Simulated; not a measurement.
# Cu3PdErH2, r2SCAN: a self-consistent calculation at fixed positions

Program: an electronic-structure code (development build), plane waves with its own PAW datasets. The cell is a stack of two films. It was generated, and needn't be a real material.

## Input

Lengths are in Å, energies in eV and positions fractional. Keys for the starting density, mixing and convergence are left out.

```yaml
crystal:
  lattice:
    - [3.647816, -0.03618, -0.034418]
    - [-0.035992, 3.579109, 0.042556]
    - [-0.065055, 0.080856, 6.812517]
  atoms:
    - { symbol: Cu, position: [0.36974, 0.996466, 0.136522] }
    - { symbol: Cu, position: [0.884716, 0.976565, 0.406814] }
    - { symbol: Cu, position: [0.378202, 0.482658, 0.416676] }
    - { symbol: Pd, position: [0.871984, 0.49039, 0.132916] }
    - { symbol: Er, position: [0.39031, 0.096979, 0.723645] }
    - { symbol: H, position: [0.392865, 0.57139, 0.887059] }
    - { symbol: H, position: [0.890561, 0.065565, 0.896685] }
kpoints:
  mp_grid: { grid: [5, 5, 3], shift: [0.5, 0.0, 0.5] }
magnetization:
  spin_polarized: false
scf:
  occupations: { method: fermi_dirac }
  lower_state_search: standard
hamiltonian:
  pseudopotentials: { kind: paw }
  xc: r2scan
total_charge: 1
basis:
  ecutwfc: 500
```

## Result

- Free energy: -39021.4384 eV per cell, -5574.4912 eV per atom (its zero depends on the PAW datasets)
- Energy extrapolated to zero smearing: -39021.2240 eV per cell
- Valence electrons: 98
- k-points at the start of the run: 38
- Spin: not polarised

Electrons near each atom are the smooth valence density's integral over a sphere (radii in Å: Cu 1.40, Pd 1.40, Er 1.40, H 0.66). The spheres may overlap, only waves up to 11 Å⁻¹ are summed, and the values aren't ionic charges.

| Atom | Electrons |
|---|---|
| Cu 1 | 18.53 |
| Cu 2 | 18.59 |
| Cu 3 | 18.61 |
| Pd 4 | 17.25 |
| Er 5 | 19.97 |
| H 6 | 0.64 |
| H 7 | 0.62 |

Long-wave Fourier components of the smooth valence density, as its integral over the cell times exp(-iG·r), in electrons:

| h k l | d, Å | Re | Im |
|---|---|---|---|
| 0 0 1 | 6.810 | -9.51 | -23.8 |
| 1 0 0 | 3.647 | -13.6 | -12.7 |
| 0 1 0 | 3.578 | 15.5 | -9.01 |
| 0 0 2 | 3.405 | -4.32 | -3.92 |
| 1 0 -1 | 3.240 | -7.18 | 12.1 |
| 0 1 1 | 3.198 | 8.70 | 9.86 |
| 1 0 1 | 3.190 | 8.95 | -9.77 |
| 0 1 -1 | 3.137 | -8.25 | -8.22 |
| 1 -1 0 | 2.579 | 2.12 | -12.4 |
| 1 1 0 | 2.529 | -9.83 | 2.18 |
| 1 0 -2 | 2.512 | 14.4 | 1.00 |
| 0 1 2 | 2.496 | -15.4 | 0.80 |
| 1 0 2 | 2.466 | 3.65 | 13.3 |
| 0 1 -2 | 2.438 | -8.79 | 12.8 |

This state isn't known to be the ground state.
